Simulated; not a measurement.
# AsTh, PBE: a self-consistent calculation at fixed positions

Program: an electronic-structure code (development build), plane waves with its own PAW datasets. The cell is a known structure type with other elements put in, at an estimated volume. It was generated, and needn't be a real material.

## Input

Lengths are in Å, energies in eV and positions fractional. Keys for the starting density, mixing and convergence are left out.

```yaml
crystal:
  lattice:
    - [0.0, 2.933255, 2.933255]
    - [2.933255, 0.0, 2.933255]
    - [2.933255, 2.933255, 0.0]
  atoms:
    - { symbol: As, position: [0.5, 0.5, 0.5] }
    - { symbol: Th, position: [0.0, 0.0, 0.0] }
kpoints:
  mp_grid: { grid: [5, 5, 5], shift: [0.0, 0.0, 0.0] }
magnetization:
  spin_polarized: false
scf:
  occupations: { method: fermi_dirac }
  lower_state_search: "off"
hamiltonian:
  pseudopotentials: { kind: paw }
  xc: pbe
basis:
  ecutwfc: 420
```

## Result

- Free energy: -18092.5467 eV per cell, -9046.2733 eV per atom (its zero depends on the PAW datasets)
- Energy extrapolated to zero smearing: -18092.5266 eV per cell
- Valence electrons: 27
- k-points at the start of the run: 10
- Spin: not polarised

Electrons near each atom are the smooth valence density's integral over a sphere (radii in Å: As 1.40, Th 1.40). The spheres may overlap, only waves up to 11 Å⁻¹ are summed, and the values aren't ionic charges.

| Atom | Electrons |
|---|---|
| As 1 | 14.43 |
| Th 2 | 8.61 |

Long-wave Fourier components of the smooth valence density, as its integral over the cell times exp(-iG·r), in electrons:

| h k l | d, Å | Re | Im |
|---|---|---|---|
| 0 0 1 | 3.387 | -6.15 | 0.00 |
| 0 1 0 | 3.387 | -6.15 | 0.00 |
| 1 0 0 | 3.387 | -6.15 | 0.00 |
| 1 1 1 | 3.387 | -6.15 | 0.00 |
| 0 1 1 | 2.933 | 13.6 | 0.00 |
| 1 0 1 | 2.933 | 13.6 | 0.00 |
| 1 1 0 | 2.933 | 13.6 | 0.00 |
| 0 1 -1 | 2.074 | 8.65 | 0.00 |
| 1 0 -1 | 2.074 | 8.65 | 0.00 |
| 1 1 2 | 2.074 | 8.65 | 0.00 |
| 1 -1 0 | 2.074 | 8.65 | 0.00 |
| 1 2 1 | 2.074 | 8.65 | 0.00 |
| 2 1 1 | 2.074 | 8.65 | 0.00 |
| 0 1 2 | 1.769 | -5.74 | 0.00 |

This state isn't known to be the ground state.
